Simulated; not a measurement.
# CuSbC4N4, r2SCANh: a self-consistent calculation at fixed positions

Program: an electronic-structure code (development build), plane waves with its own PAW datasets. The cell is a known structure type with other elements put in, at an estimated volume. It was generated, and needn't be a real material.

## Input

Lengths are in Å, energies in eV and positions fractional. Keys for the starting density, mixing and convergence are left out.

```yaml
crystal:
  lattice:
    - [5.965729, 0.0, 0.0]
    - [0.0, 5.965729, 0.0]
    - [0.0, 0.0, 5.965729]
  atoms:
    - { symbol: Cu, position: [0.5, 0.5, 0.5] }
    - { symbol: Sb, position: [0.0, 0.0, 0.0] }
    - { symbol: C, position: [0.83125, 0.16875, 0.16875] }
    - { symbol: C, position: [0.16875, 0.16875, 0.83125] }
    - { symbol: C, position: [0.16875, 0.83125, 0.16875] }
    - { symbol: C, position: [0.83125, 0.83125, 0.83125] }
    - { symbol: "N", position: [0.7101, 0.2899, 0.2899] }
    - { symbol: "N", position: [0.2899, 0.2899, 0.7101] }
    - { symbol: "N", position: [0.2899, 0.7101, 0.2899] }
    - { symbol: "N", position: [0.7101, 0.7101, 0.7101] }
kpoints:
  mp_grid: { grid: [2, 2, 2], shift: [0, 0, 0] }
magnetization:
  spin_polarized: false
scf:
  occupations: { method: gaussian, width: 0.1086 }
hamiltonian:
  pseudopotentials: { kind: paw }
  xc: r2scanh
basis:
  ecutwfc: 500
```

## Result

The hybrid ran on the mesh above. Its free energy and density were then corrected to a 3×3×3 mesh, by adding the change that an r2SCAN run showed between the two meshes.

- Free energy: -15655.2319 eV per cell, -1565.5232 eV per atom (its zero depends on the PAW datasets)
- Valence electrons: 70
- k-points at the start of the run: 4
- Spin: not polarised

Electrons near each atom are the smooth valence density's integral over a sphere (radii in Å: Cu 1.40, Sb 1.40, C 1.06, N 1.02). The spheres may overlap, only waves up to 11 Å⁻¹ are summed, and the values aren't ionic charges.

| Atom | Electrons |
|---|---|
| Cu 1 | 18.25 |
| Sb 2 | 15.23 |
| C 3 | 4.73 |
| C 4 | 4.73 |
| C 5 | 4.73 |
| C 6 | 4.73 |
| N 7 | 5.03 |
| N 8 | 5.03 |
| N 9 | 5.03 |
| N 10 | 5.03 |

Long-wave Fourier components of the smooth valence density, as its integral over the cell times exp(-iG·r), in electrons:

| h k l | d, Å | Re | Im |
|---|---|---|---|
| 0 0 1 | 5.966 | -2.78 | 0.00 |
| 0 1 0 | 5.966 | -2.78 | 0.00 |
| 1 0 0 | 5.966 | -2.78 | 0.00 |
| 0 1 1 | 4.218 | 31.1 | 0.00 |
| 0 1 -1 | 4.218 | 31.1 | 0.00 |
| 1 0 1 | 4.218 | 31.1 | 0.00 |
| 1 0 -1 | 4.218 | 31.1 | 0.00 |
| 1 1 0 | 4.218 | 31.1 | 0.00 |
| 1 -1 0 | 4.218 | 31.1 | 0.00 |
| 1 1 1 | 3.444 | -4.57 | -20.3 |
| 1 1 -1 | 3.444 | -4.57 | 20.3 |
| 1 -1 1 | 3.444 | -4.57 | 20.3 |
| 1 -1 -1 | 3.444 | -4.57 | -20.3 |
| 0 0 2 | 2.983 | 7.16 | 0.00 |

This state isn't known to be the ground state.
